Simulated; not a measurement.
# C2H5, PBE: a self-consistent calculation at fixed positions

Program: an electronic-structure code (development build), plane waves with its own PAW datasets. The system is an isolated atom, molecule or cluster in a periodic box.

## Input

Lengths are in Å, energies in eV and positions fractional. Keys for the starting density, mixing and convergence are left out.

```yaml
crystal:
  lattice:
    - [9.946621, 0.0, 0.0]
    - [0.0, 10.001686, 0.0]
    - [0.0, 0.0, 9.741243]
  atoms:
    - { symbol: C, position: [0.506158677, 0.547080562, 0.505346297] }
    - { symbol: C, position: [0.451398954, 0.427095279, 0.428545388], spin: 1.0 }
    - { symbol: H, position: [0.607099051, 0.569818574, 0.468406696] }
    - { symbol: H, position: [0.511940481, 0.527322997, 0.613362617] }
    - { symbol: H, position: [0.447452763, 0.631165006, 0.488210187] }
    - { symbol: H, position: [0.532687324, 0.371199614, 0.386637383] }
    - { symbol: H, position: [0.392900949, 0.368834994, 0.496962198] }
kpoints:
  mp_grid: { grid: [1, 1, 1], shift: [0.0, 0.0, 0.0] }
magnetization:
  spin_polarized: true
scf:
  occupations: { method: fermi_dirac }
hamiltonian:
  pseudopotentials: { kind: paw }
  xc: pbe
basis:
  ecutwfc: 420
```

## Result

- Free energy: -580.2078 eV per cell, -82.8868 eV per atom (its zero depends on the PAW datasets)
- Energy extrapolated to zero smearing: -580.2078 eV per cell
- Valence electrons: 13
- k-points at the start of the run: 1
- Spin: collinear
- Total spin moment of the cell: about 1.0 μB

Electrons near each atom are the smooth valence density's integral over a sphere (radii in Å: C 1.06, H 0.66). The spheres may overlap, only waves up to 11 Å⁻¹ are summed, and the values aren't ionic charges. The spin moments are the program's own, from other spheres that don't overlap.

| Atom | Electrons | Spin moment, μB |
|---|---|---|
| C 1 | 4.72 | 0.00 |
| C 2 | 4.30 | 0.16 |
| H 3 | 0.88 | 0.00 |
| H 4 | 0.89 | 0.02 |
| H 5 | 0.94 | 0.02 |
| H 6 | 0.91 | 0.00 |
| H 7 | 0.92 | 0.00 |

Long-wave Fourier components of the smooth valence density, as its integral over the cell times exp(-iG·r), in electrons:

| h k l | d, Å | Re | Im |
|---|---|---|---|
| 0 1 0 | 10.002 | -10.9 | -0.70 |
| 1 0 0 | 9.947 | -11.7 | -1.08 |
| 0 0 1 | 9.741 | -11.5 | -1.85 |
| 1 1 0 | 7.053 | 8.97 | 1.31 |
| 1 -1 0 | 7.053 | 10.7 | 0.21 |
| 0 1 1 | 6.978 | 8.43 | 1.77 |
| 0 1 -1 | 6.978 | 10.8 | -1.00 |
| 1 0 1 | 6.960 | 10.0 | 2.58 |
| 1 0 -1 | 6.960 | 10.8 | -0.66 |
| 1 1 1 | 5.713 | -6.49 | -1.95 |
| 1 1 -1 | 5.713 | -9.35 | 0.10 |
| 1 -1 1 | 5.713 | -10.3 | -1.77 |
| 1 -1 -1 | 5.713 | -8.75 | 0.98 |
| 0 2 0 | 5.001 | 5.95 | 0.67 |

This state isn't known to be the ground state.
